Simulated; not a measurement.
# La4Ni4Si4, r2SCAN: a self-consistent calculation at fixed positions

Program: an electronic-structure code (development build), plane waves with its own PAW datasets. The cell is a known structure type with other elements put in, then strained and with its atoms displaced. It was generated, and needn't be a real material.

## Input

Lengths are in Å, energies in eV and positions fractional. Keys for the starting density, mixing and convergence are left out.

```yaml
crystal:
  lattice:
    - [5.740501, -0.02074, -0.039062]
    - [-0.015117, 4.08774, 0.026657]
    - [-0.077758, 0.072801, 10.85427]
  atoms:
    - { symbol: La, position: [0.097723, 0.240541, 0.339393] }
    - { symbol: La, position: [0.396667, 0.813504, 0.841474] }
    - { symbol: La, position: [0.652952, 0.249264, 0.167535] }
    - { symbol: La, position: [0.860367, 0.798141, 0.637047] }
    - { symbol: Ni, position: [0.113729, 0.232293, 0.03089] }
    - { symbol: Ni, position: [0.36383, 0.751809, 0.521594] }
    - { symbol: Ni, position: [0.601414, 0.234991, 0.437502] }
    - { symbol: Ni, position: [0.922161, 0.789437, 0.964209] }
    - { symbol: Si, position: [0.349425, 0.228249, 0.625111] }
    - { symbol: Si, position: [0.180207, 0.766445, 0.124936] }
    - { symbol: Si, position: [0.855352, 0.340266, 0.859722] }
    - { symbol: Si, position: [0.663357, 0.741994, 0.359069] }
kpoints:
  mp_grid: { grid: [3, 5, 2], shift: [0.0, 0.0, 0.0] }
magnetization:
  spin_polarized: false
scf:
  occupations: { method: fermi_dirac }
  lower_state_search: "off"
hamiltonian:
  pseudopotentials: { kind: paw }
  xc: r2scan
basis:
  ecutwfc: 500
```

## Result

- Free energy: -51003.0174 eV per cell, -4250.2514 eV per atom (its zero depends on the PAW datasets)
- Energy extrapolated to zero smearing: -51002.8695 eV per cell
- Valence electrons: 132
- k-points at the start of the run: 16
- Spin: not polarised

Electrons near each atom are the smooth valence density's integral over a sphere (radii in Å: La 1.40, Ni 1.38, Si 1.40). The spheres may overlap, only waves up to 11 Å⁻¹ are summed, and the values aren't ionic charges.

| Atom | Electrons |
|---|---|
| La 1 | 8.24 |
| La 2 | 8.17 |
| La 3 | 8.25 |
| La 4 | 8.20 |
| Ni 5 | 18.02 |
| Ni 6 | 17.82 |
| Ni 7 | 18.00 |
| Ni 8 | 18.02 |
| Si 9 | 3.42 |
| Si 10 | 3.53 |
| Si 11 | 3.44 |
| Si 12 | 3.65 |

Long-wave Fourier components of the smooth valence density, as its integral over the cell times exp(-iG·r), in electrons:

| h k l | d, Å | Re | Im |
|---|---|---|---|
| 0 0 1 | 10.853 | -0.72 | -5.02 |
| 1 0 0 | 5.740 | 3.49 | -2.65 |
| 0 0 2 | 5.426 | 44.7 | 7.78 |
| 1 0 -1 | 5.103 | 38.2 | -2.93 |
| 1 0 1 | 5.045 | 43.5 | 1.12 |
| 0 1 0 | 4.087 | 11.0 | -0.71 |
| 1 0 -2 | 3.971 | 13.8 | -3.70 |
| 1 0 2 | 3.916 | -2.91 | -13.0 |
| 0 1 1 | 3.842 | -23.6 | 0.56 |
| 0 1 -1 | 3.809 | 29.6 | -3.67 |
| 0 0 3 | 3.618 | 3.96 | -3.63 |
| 1 -1 0 | 3.341 | -1.37 | -1.75 |
| 1 1 0 | 3.318 | 5.89 | 1.93 |
| 0 1 2 | 3.286 | 7.74 | 6.14 |

This state isn't known to be the ground state.
